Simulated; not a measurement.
# AgLu, HSE06 with spin-orbit coupling: a self-consistent calculation at fixed positions

Program: an electronic-structure code (development build), plane waves with its own PAW datasets. The cell is a known structure type with other elements put in, then strained and with its atoms displaced. It was generated, and needn't be a real material.

## Input

Lengths are in Å, energies in eV and positions fractional. Keys for the starting density, mixing and convergence are left out.

```yaml
crystal:
  lattice:
    - [3.660611, 0.103109, 0.045881]
    - [0.103109, 3.559781, 0.081823]
    - [0.045881, 0.081823, 3.649218]
  atoms:
    - { symbol: Ag, position: [0.945138, 0.925491, 0.004658] }
    - { symbol: Lu, position: [0.406662, 0.513469, 0.522024] }
kpoints:
  mp_grid: { grid: [3, 3, 3], shift: [0, 0, 0] }
magnetization:
  noncollinear: true
  spin_orbit: true
scf:
  occupations: { method: fermi_dirac }
hamiltonian:
  pseudopotentials: { kind: paw_fr }
  xc: hse06
basis:
  ecutwfc: 420
```

## Result

The hybrid ran on the mesh above. Its free energy and density were then corrected to a 5×5×5 mesh, by adding the change that a PBE run showed between the two meshes.

- Free energy: -22326.7627 eV per cell, -11163.3813 eV per atom (its zero depends on the PAW datasets)
- Valence electrons: 44
- k-points at the start of the run: 14
- Spin: spinor wavefunctions, with every site's spin moment under 0.01 μB

Electrons near each atom are the smooth valence density's integral over a sphere (radii in Å: Ag 1.40, Lu 1.40). The spheres may overlap, only waves up to 11 Å⁻¹ are summed, and the values aren't ionic charges.

| Atom | Electrons |
|---|---|
| Ag 1 | 18.18 |
| Lu 2 | 22.75 |

Long-wave Fourier components of the smooth valence density, as its integral over the cell times exp(-iG·r), in electrons:

| h k l | d, Å | Re | Im |
|---|---|---|---|
| 1 0 0 | 3.655 | -2.26 | -5.65 |
| 0 0 1 | 3.646 | -4.41 | 2.20 |
| 0 1 0 | 3.553 | -5.99 | 7.99 |
| 1 1 0 | 2.623 | 21.5 | 15.8 |
| 1 0 1 | 2.612 | 24.8 | 10.3 |
| 0 1 1 | 2.603 | 25.4 | 1.32 |
| 1 0 -1 | 2.552 | 21.8 | 14.2 |
| 0 1 -1 | 2.490 | 24.6 | 5.95 |
| 1 -1 0 | 2.479 | 22.5 | 8.07 |
| 1 1 1 | 2.180 | -6.30 | 1.64 |
| 1 1 -1 | 2.081 | -4.74 | -1.35 |
| 1 -1 -1 | 2.065 | -0.43 | -10.3 |
| 1 -1 1 | 2.036 | -2.71 | -7.83 |
| 2 0 0 | 1.828 | 10.1 | 15.1 |

This state isn't known to be the ground state.
